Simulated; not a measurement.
# Cd2Ce2, PBE: a self-consistent calculation at fixed positions

Program: an electronic-structure code (development build), plane waves with its own PAW datasets. The cell matches entry 9008810 of the Crystallography Open Database, at 0.985 times its volume per atom.

## Input

Lengths are in Å, energies in eV and positions fractional. Keys for the starting density, mixing and convergence are left out.

```yaml
crystal:
  lattice:
    - [3.83997232, 0.0, 0.0]
    - [0.0, 7.67994465, 0.0]
    - [0.0, 0.0, 3.83997232]
  atoms:
    - { symbol: Cd, position: [0.0, 0.0, 0.0] }
    - { symbol: Cd, position: [0.0, 0.5, 0.0] }
    - { symbol: Ce, position: [0.5, 0.25, 0.5] }
    - { symbol: Ce, position: [0.5, 0.75, 0.5] }
kpoints:
  mp_grid: { grid: [5, 3, 5], shift: [0.5, 0.5, 0.5] }
magnetization:
  spin_polarized: true
scf:
  occupations: { method: fermi_dirac }
hamiltonian:
  pseudopotentials: { kind: paw }
  xc: pbe
basis:
  ecutwfc: 420
```

## Result

- Free energy: -29660.8692 eV per cell, -7415.2173 eV per atom (its zero depends on the PAW datasets)
- Energy extrapolated to zero smearing: -29660.6123 eV per cell
- Valence electrons: 64
- k-points at the start of the run: 12
- Spin: collinear
- Total spin moment of the cell: about 2.8 μB

Electrons near each atom are the smooth valence density's integral over a sphere (radii in Å: Cd 1.40, Ce 1.40). The spheres may overlap, only waves up to 11 Å⁻¹ are summed, and the values aren't ionic charges. The spin moments are the program's own, from other spheres that don't overlap.

| Atom | Electrons | Spin moment, μB |
|---|---|---|
| Cd 1 | 18.82 | 0.04 |
| Cd 2 | 18.82 | 0.04 |
| Ce 3 | 9.32 | 1.08 |
| Ce 4 | 9.32 | 1.08 |

Long-wave Fourier components of the smooth valence density, as its integral over the cell times exp(-iG·r), in electrons:

| h k l | d, Å | Re | Im |
|---|---|---|---|
| 0 2 0 | 3.840 | 18.2 | 0.00 |
| 0 0 1 | 3.840 | 18.2 | 0.00 |
| 1 0 0 | 3.840 | 18.2 | 0.00 |
| 0 2 1 | 2.715 | 32.5 | 0.00 |
| 0 2 -1 | 2.715 | 32.5 | 0.00 |
| 1 2 0 | 2.715 | 32.5 | 0.00 |
| 1 -2 0 | 2.715 | 32.5 | 0.00 |
| 1 0 1 | 2.715 | 32.5 | 0.00 |
| 1 0 -1 | 2.715 | 32.5 | 0.00 |
| 1 2 1 | 2.217 | 15.9 | 0.00 |
| 1 2 -1 | 2.217 | 15.9 | 0.00 |
| 1 -2 1 | 2.217 | 15.9 | 0.00 |
| 1 -2 -1 | 2.217 | 15.9 | 0.00 |
| 0 4 0 | 1.920 | 20.1 | 0.00 |

This state isn't known to be the ground state. An open f shell has many self-consistent states, and a run often ends in a higher one.
